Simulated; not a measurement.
# Am2Br2O2, a composed functional: a self-consistent calculation at fixed positions

Program: an electronic-structure code (development build), plane waves with its own PAW datasets. The cell matches entry 1530991 of the Crystallography Open Database, at 1.012 times its volume per atom.

## Input

Lengths are in Å, energies in eV and positions fractional. Keys for the starting density, mixing and convergence are left out.

```yaml
crystal:
  lattice:
    - [3.997372, 0.0, 0.0]
    - [0.0, 3.997372, 0.0]
    - [0.0, 0.0, 7.673508]
  atoms:
    - { symbol: Am, position: [0.0, 0.5, 0.1789], spin: 6.0 }
    - { symbol: Am, position: [0.5, 0.0, 0.8211], spin: -6.0 }
    - { symbol: Br, position: [0.0, 0.5, 0.6183] }
    - { symbol: Br, position: [0.5, 0.0, 0.3817] }
    - { symbol: O, position: [0.0, 0.0, 0.0] }
    - { symbol: O, position: [0.5, 0.5, 0.0] }
kpoints:
  mp_grid: { grid: [5, 5, 3], shift: [0, 0, 0] }
magnetization:
  spin_polarized: true
scf:
  occupations: { method: fermi_dirac }
hamiltonian:
  pseudopotentials: { kind: paw }
  xc: { preset: r2scan0, exx: 0.16 }
basis:
  ecutwfc: 500
```

## Result

- Free energy: -37966.6219 eV per cell, -6327.7703 eV per atom (its zero depends on the PAW datasets)
- Energy extrapolated to zero smearing: -37966.6219 eV per cell
- Valence electrons: 60
- k-points at the start of the run: 12
- Spin: collinear
- Total spin moment of the cell: about 0.0 μB

Electrons near each atom are the smooth valence density's integral over a sphere (radii in Å: Am 1.40, Br 1.40, O 0.95). The spheres may overlap, only waves up to 11 Å⁻¹ are summed, and the values aren't ionic charges. The spin moments are the program's own, from other spheres that don't overlap.

| Atom | Electrons | Spin moment, μB |
|---|---|---|
| Am 1 | 14.17 | 5.55 |
| Am 2 | 14.17 | -5.55 |
| Br 3 | 6.18 | 0.01 |
| Br 4 | 6.18 | -0.01 |
| O 5 | 5.71 | 0.00 |
| O 6 | 5.71 | 0.00 |

Long-wave Fourier components of the smooth valence density, as the integral over the cell of the density times exp(-iG·r), in electrons:

| h k l | d, Å | Re | Im |
|---|---|---|---|
| 0 0 1 | 7.673 | 15.5 | 0.00 |
| 0 0 2 | 3.837 | -2.35 | 0.00 |
| 0 1 1 | 3.545 | 0.00 | 13.1 |
| 0 1 -1 | 3.545 | 0.00 | -13.1 |
| 1 0 1 | 3.545 | 0.00 | -13.1 |
| 1 0 -1 | 3.545 | 0.00 | 13.1 |
| 1 1 0 | 2.827 | -12.5 | 0.00 |
| 1 -1 0 | 2.827 | -12.5 | 0.00 |
| 0 1 2 | 2.768 | 0.00 | 17.1 |
| 0 1 -2 | 2.768 | 0.00 | -17.1 |
| 1 0 2 | 2.768 | 0.00 | -17.1 |
| 1 0 -2 | 2.768 | 0.00 | 17.1 |
| 1 1 1 | 2.652 | 5.24 | 0.00 |
| 1 1 -1 | 2.652 | 5.24 | 0.00 |

This state isn't known to be the ground state. An open f shell has many self-consistent states, and a run often ends in a higher one.
